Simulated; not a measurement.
# FeClSr2, PBE0: a self-consistent calculation at fixed positions

Program: an electronic-structure code (development build), plane waves with its own PAW datasets. The cell is a known structure type with other elements put in, at an estimated volume. It was generated, and needn't be a real material.

## Input

Lengths are in Å, energies in eV and positions fractional. Keys for the starting density, mixing and convergence are left out.

```yaml
crystal:
  lattice:
    - [1.956772, 3.389222, 0.0]
    - [-1.956772, 3.389222, 0.0]
    - [0.0, -2.259482, 7.010584]
  atoms:
    - { symbol: Fe, position: [0.5, 0.5, 0.5] }
    - { symbol: Cl, position: [0.0, 0.0, 0.0] }
    - { symbol: Sr, position: [0.2308, 0.2308, 0.6924] }
    - { symbol: Sr, position: [0.7692, 0.7692, 0.3076] }
kpoints:
  mp_grid: { grid: [3, 3, 2], shift: [0, 0, 0] }
magnetization:
  spin_polarized: false
scf:
  occupations: { method: fermi_dirac }
hamiltonian:
  pseudopotentials: { kind: paw }
  xc: pbe0
basis:
  ecutwfc: 420
```

## Result

The hybrid ran on the mesh above. Its free energy and density were then corrected to a 5×5×3 mesh, by adding the change that a PBE run showed between the two meshes.

- Free energy: -12650.4014 eV per cell, -3162.6004 eV per atom (its zero depends on the PAW datasets)
- Valence electrons: 43
- k-points at the start of the run: 8
- Spin: not polarised

Electrons near each atom are the smooth valence density's integral over a sphere (radii in Å: Fe 1.40, Cl 1.28, Sr 1.40). The spheres may overlap, only waves up to 11 Å⁻¹ are summed, and the values aren't ionic charges.

| Atom | Electrons |
|---|---|
| Fe 1 | 15.88 |
| Cl 2 | 6.26 |
| Sr 3 | 8.32 |
| Sr 4 | 8.32 |

Long-wave Fourier components of the smooth valence density, as its integral over the cell times exp(-iG·r), in electrons:

| h k l | d, Å | Re | Im |
|---|---|---|---|
| 0 0 1 | 7.011 | -14.9 | 0.00 |
| 0 0 2 | 3.505 | 8.66 | 0.00 |
| 0 1 0 | 3.346 | -6.89 | 0.00 |
| 1 0 0 | 3.346 | -6.89 | 0.00 |
| 1 1 -1 | 3.346 | -6.89 | 0.00 |
| 0 1 -1 | 3.226 | 6.16 | 0.00 |
| 1 0 -1 | 3.226 | 6.16 | 0.00 |
| 1 1 0 | 3.226 | 6.15 | 0.00 |
| 0 1 1 | 2.849 | 22.2 | 0.00 |
| 1 0 1 | 2.849 | 22.2 | 0.00 |
| 1 1 -2 | 2.849 | 22.2 | 0.00 |
| 0 1 -2 | 2.639 | -3.41 | 0.00 |
| 1 0 -2 | 2.639 | -3.41 | 0.00 |
| 1 1 1 | 2.639 | -3.41 | 0.00 |

This state isn't known to be the ground state.
